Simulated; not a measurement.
# HoV2Al3, a composed functional: a self-consistent calculation at fixed positions

Program: an electronic-structure code (development build), plane waves with its own PAW datasets. The cell is a known structure type with other elements put in, at an estimated volume. It was generated, and needn't be a real material.

## Input

Lengths are in Å, energies in eV and positions fractional. Keys for the starting density, mixing and convergence are left out.

```yaml
crystal:
  lattice:
    - [5.27138674, 0.0, 0.0]
    - [-2.63569337, 4.56515886, 0.0]
    - [0.0, 0.0, 4.09997808]
  atoms:
    - { symbol: Ho, position: [0.0, 0.0, 0.0] }
    - { symbol: V, position: [0.3333, 0.6667, 0.0] }
    - { symbol: V, position: [0.6666, 0.3333, 0.0] }
    - { symbol: Al, position: [0.5, 0.0, 0.5] }
    - { symbol: Al, position: [0.5, 0.5, 0.5] }
    - { symbol: Al, position: [0.0, 0.5, 0.5] }
kpoints:
  mp_grid: { grid: [4, 4, 5], shift: [0.0, 0.0, 0.0] }
magnetization:
  spin_polarized: false
scf:
  occupations: { method: fermi_dirac }
  lower_state_search: standard
hamiltonian:
  pseudopotentials: { kind: paw }
  xc: { exchange: r2scan, correlation: pbe }
basis:
  ecutwfc: 500
```

## Result

- Free energy: -18781.6058 eV per cell, -3130.2676 eV per atom (its zero depends on the PAW datasets)
- Energy extrapolated to zero smearing: -18781.3576 eV per cell
- Valence electrons: 56
- k-points at the start of the run: 42 (the crystal's symmetry wasn't imposed)
- Spin: not polarised

Electrons near each atom are the smooth valence density's integral over a sphere (radii in Å: Ho 1.40, V 1.40, Al 1.40). The spheres may overlap, only waves up to 11 Å⁻¹ are summed, and the values aren't ionic charges.

| Atom | Electrons |
|---|---|
| Ho 1 | 18.94 |
| V 2 | 12.34 |
| V 3 | 12.34 |
| Al 4 | 2.58 |
| Al 5 | 2.58 |
| Al 6 | 2.58 |

Long-wave Fourier components of the smooth valence density, as its integral over the cell times exp(-iG·r), in electrons:

| h k l | d, Å | Re | Im |
|---|---|---|---|
| 0 1 0 | 4.565 | 4.67 | 0.00 |
| 1 0 0 | 4.565 | 4.67 | 0.00 |
| 1 -1 0 | 4.565 | 4.67 | 0.00 |
| 0 0 1 | 4.100 | 32.5 | 0.00 |
| 0 1 1 | 3.050 | 5.91 | 0.00 |
| 0 1 -1 | 3.050 | 5.93 | 0.00 |
| 1 0 1 | 3.050 | 5.92 | 0.00 |
| 1 0 -1 | 3.050 | 5.92 | 0.00 |
| 1 -1 1 | 3.050 | 5.92 | 0.00 |
| 1 -1 -1 | 3.050 | 5.92 | 0.00 |
| 1 1 0 | 2.636 | 26.8 | 0.00 |
| 1 -2 0 | 2.636 | 26.8 | 0.00 |
| 2 -1 0 | 2.636 | 26.8 | 0.01 |
| 0 2 0 | 2.283 | 4.31 | 0.00 |

This state isn't known to be the ground state.
